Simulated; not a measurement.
# Ga4Zr2, PBE: a self-consistent calculation at fixed positions

Program: an electronic-structure code (development build), plane waves with its own PAW datasets. The cell is a known structure type with other elements put in, then strained and with its atoms displaced. It was generated, and needn't be a real material.

## Input

Lengths are in Å, energies in eV and positions fractional. Keys for the starting density, mixing and convergence are left out.

```yaml
crystal:
  lattice:
    - [-0.086385, 4.123566, 4.093009]
    - [3.880031, -0.074127, 4.080751]
    - [3.740288, 3.971564, 0.065616]
  atoms:
    - { symbol: Ga, position: [0.645905, 0.629844, 0.634237] }
    - { symbol: Ga, position: [0.129658, 0.61274, 0.631929] }
    - { symbol: Ga, position: [0.631556, 0.643089, 0.100307] }
    - { symbol: Ga, position: [0.602903, 0.124365, 0.61462] }
    - { symbol: Zr, position: [0.999632, 0.029005, 0.98574] }
    - { symbol: Zr, position: [0.245708, 0.289222, 0.227286] }
kpoints:
  mp_grid: { grid: [4, 4, 4], shift: [0.5, 0.0, 0.0] }
magnetization:
  spin_polarized: false
scf:
  occupations: { method: fermi_dirac }
  lower_state_search: "off"
hamiltonian:
  pseudopotentials: { kind: paw }
  xc: pbe
basis:
  ecutwfc: 420
```

## Result

- Free energy: -23501.1582 eV per cell, -3916.8597 eV per atom (its zero depends on the PAW datasets)
- Energy extrapolated to zero smearing: -23501.1117 eV per cell
- Valence electrons: 76
- k-points at the start of the run: 32
- Spin: not polarised

Electrons near each atom are the smooth valence density's integral over a sphere (radii in Å: Ga 1.40, Zr 1.40). The spheres may overlap, only waves up to 11 Å⁻¹ are summed, and the values aren't ionic charges.

| Atom | Electrons |
|---|---|
| Ga 1 | 11.99 |
| Ga 2 | 11.95 |
| Ga 3 | 11.96 |
| Ga 4 | 11.95 |
| Zr 5 | 9.81 |
| Zr 6 | 9.83 |

Long-wave Fourier components of the smooth valence density, as its integral over the cell times exp(-iG·r), in electrons:

| h k l | d, Å | Re | Im |
|---|---|---|---|
| 1 0 0 | 4.705 | -6.40 | 6.74 |
| 0 1 0 | 4.691 | -8.49 | 5.99 |
| 1 1 1 | 4.570 | -2.95 | -11.0 |
| 0 0 1 | 4.472 | -4.32 | 9.23 |
| 1 0 1 | 4.079 | -0.20 | -0.32 |
| 1 1 0 | 4.053 | -5.21 | 0.45 |
| 0 1 1 | 3.849 | -1.69 | 0.09 |
| 2 1 1 | 2.904 | 11.2 | 5.18 |
| 1 -1 0 | 2.883 | 10.9 | 2.06 |
| 0 1 -1 | 2.847 | 10.5 | 0.62 |
| 1 2 1 | 2.811 | 10.6 | -3.15 |
| 1 0 -1 | 2.771 | 10.6 | 0.49 |
| 1 1 2 | 2.723 | 10.3 | 3.34 |
| 2 0 1 | 2.496 | 15.4 | 14.9 |

This state isn't known to be the ground state.
